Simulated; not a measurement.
# Se2IrRb, a composed functional: a self-consistent calculation at fixed positions

Program: an electronic-structure code (development build), plane waves with its own PAW datasets. The cell is a known structure type with other elements put in, then strained and with its atoms displaced. It was generated, and needn't be a real material.

## Input

Lengths are in Å, energies in eV and positions fractional. Keys for the starting density, mixing and convergence are left out.

```yaml
crystal:
  lattice:
    - [2.044508, 3.64153, 0.004881]
    - [-2.134199, 3.693313, 0.0148]
    - [0.011628, -2.42402, 7.811576]
  atoms:
    - { symbol: Se, position: [0.241848, 0.24, 0.705145] }
    - { symbol: Se, position: [0.761625, 0.768051, 0.303595] }
    - { symbol: Ir, position: [0.509239, 0.495312, 0.503446] }
    - { symbol: Rb, position: [0.987755, 0.982274, 0.994703] }
kpoints:
  mp_grid: { grid: [3, 3, 2], shift: [0, 0, 0] }
magnetization:
  spin_polarized: false
scf:
  occupations: { method: fermi_dirac }
hamiltonian:
  pseudopotentials: { kind: paw }
  xc: { preset: r2scan0, exx: 0.238 }
basis:
  ecutwfc: 500
```

## Result

The hybrid ran on the mesh above. Its free energy and density were then corrected to a 5×5×3 mesh, by adding the change that an r2SCAN run showed between the two meshes.

- Free energy: -26178.2946 eV per cell, -6544.5736 eV per atom (its zero depends on the PAW datasets)
- Valence electrons: 58
- k-points at the start of the run: 10
- Spin: not polarised

Electrons near each atom are the smooth valence density's integral over a sphere (radii in Å: Se 1.40, Ir 1.40, Rb 1.40). The spheres may overlap, only waves up to 11 Å⁻¹ are summed, and the values aren't ionic charges.

| Atom | Electrons |
|---|---|
| Se 1 | 14.86 |
| Se 2 | 14.84 |
| Ir 3 | 15.29 |
| Rb 4 | 7.47 |

Long-wave Fourier components of the smooth valence density, as its integral over the cell times exp(-iG·r), in electrons:

| h k l | d, Å | Re | Im |
|---|---|---|---|
| 0 0 1 | 7.818 | -17.0 | 0.85 |
| 0 0 2 | 3.909 | -2.95 | 0.96 |
| 0 1 0 | 3.629 | -4.34 | 0.17 |
| 1 1 -1 | 3.620 | -2.66 | 0.85 |
| 1 0 0 | 3.550 | -4.87 | 1.02 |
| 1 1 0 | 3.505 | -7.41 | 1.46 |
| 0 1 -1 | 3.495 | -7.05 | 0.92 |
| 1 0 -1 | 3.436 | -6.90 | -0.58 |
| 0 1 1 | 3.120 | 35.1 | -0.37 |
| 1 1 -2 | 3.101 | 34.3 | 1.05 |
| 1 0 1 | 3.061 | 34.7 | -1.12 |
| 1 1 1 | 2.896 | 3.67 | 0.75 |
| 0 1 -2 | 2.881 | 5.11 | -0.19 |
| 1 0 -2 | 2.854 | 5.52 | 0.68 |

This state isn't known to be the ground state.
